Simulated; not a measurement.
# Ni2CdLu, PBE: a self-consistent calculation at fixed positions

Program: an electronic-structure code (development build), plane waves with its own PAW datasets. The cell is a known structure type with other elements put in, then strained and with its atoms displaced. It was generated, and needn't be a real material.

## Input

Lengths are in Å, energies in eV and positions fractional. Keys for the starting density, mixing and convergence are left out.

```yaml
crystal:
  lattice:
    - [-0.111389, 3.199512, 3.241073]
    - [3.235541, -0.021679, 3.151363]
    - [3.186755, 3.061017, 0.027106]
  atoms:
    - { symbol: Ni, position: [0.268145, 0.271187, 0.251218] }
    - { symbol: Ni, position: [0.74246, 0.763032, 0.71421] }
    - { symbol: Cd, position: [0.031755, 0.955439, 0.988329] }
    - { symbol: Lu, position: [0.489921, 0.470902, 0.52636] }
kpoints:
  mp_grid: { grid: [5, 5, 5], shift: [0.5, 0.0, 0.0] }
magnetization:
  spin_polarized: false
scf:
  occupations: { method: fermi_dirac }
  lower_state_search: "off"
hamiltonian:
  pseudopotentials: { kind: paw }
  xc: pbe
basis:
  ecutwfc: 420
```

## Result

- Free energy: -34667.0202 eV per cell, -8666.7551 eV per atom (its zero depends on the PAW datasets)
- Energy extrapolated to zero smearing: -34666.9791 eV per cell
- Valence electrons: 81
- k-points at the start of the run: 63
- Spin: not polarised

Electrons near each atom are the smooth valence density's integral over a sphere (radii in Å: Ni 1.38, Cd 1.40, Lu 1.40). The spheres may overlap, only waves up to 11 Å⁻¹ are summed, and the values aren't ionic charges.

| Atom | Electrons |
|---|---|
| Ni 1 | 17.64 |
| Ni 2 | 17.58 |
| Cd 3 | 18.99 |
| Lu 4 | 23.09 |

Long-wave Fourier components of the smooth valence density, as its integral over the cell times exp(-iG·r), in electrons:

| h k l | d, Å | Re | Im |
|---|---|---|---|
| 1 0 0 | 3.821 | -6.69 | -4.21 |
| 0 1 0 | 3.679 | -4.97 | 0.80 |
| 1 1 1 | 3.650 | 2.53 | 0.57 |
| 0 0 1 | 3.605 | -7.11 | 3.85 |
| 0 1 1 | 3.263 | 3.26 | 5.21 |
| 1 1 0 | 3.181 | 3.58 | 9.40 |
| 1 0 1 | 3.137 | 4.05 | -5.62 |
| 1 -1 0 | 2.319 | 47.2 | -4.96 |
| 1 0 -1 | 2.299 | 47.3 | -2.95 |
| 2 1 1 | 2.275 | 46.6 | 0.09 |
| 1 2 1 | 2.257 | 45.1 | 4.96 |
| 1 1 2 | 2.208 | 45.0 | 2.78 |
| 0 1 -1 | 2.194 | 44.8 | 1.95 |
| 1 -1 -1 | 2.001 | -6.02 | -5.36 |

This state isn't known to be the ground state.
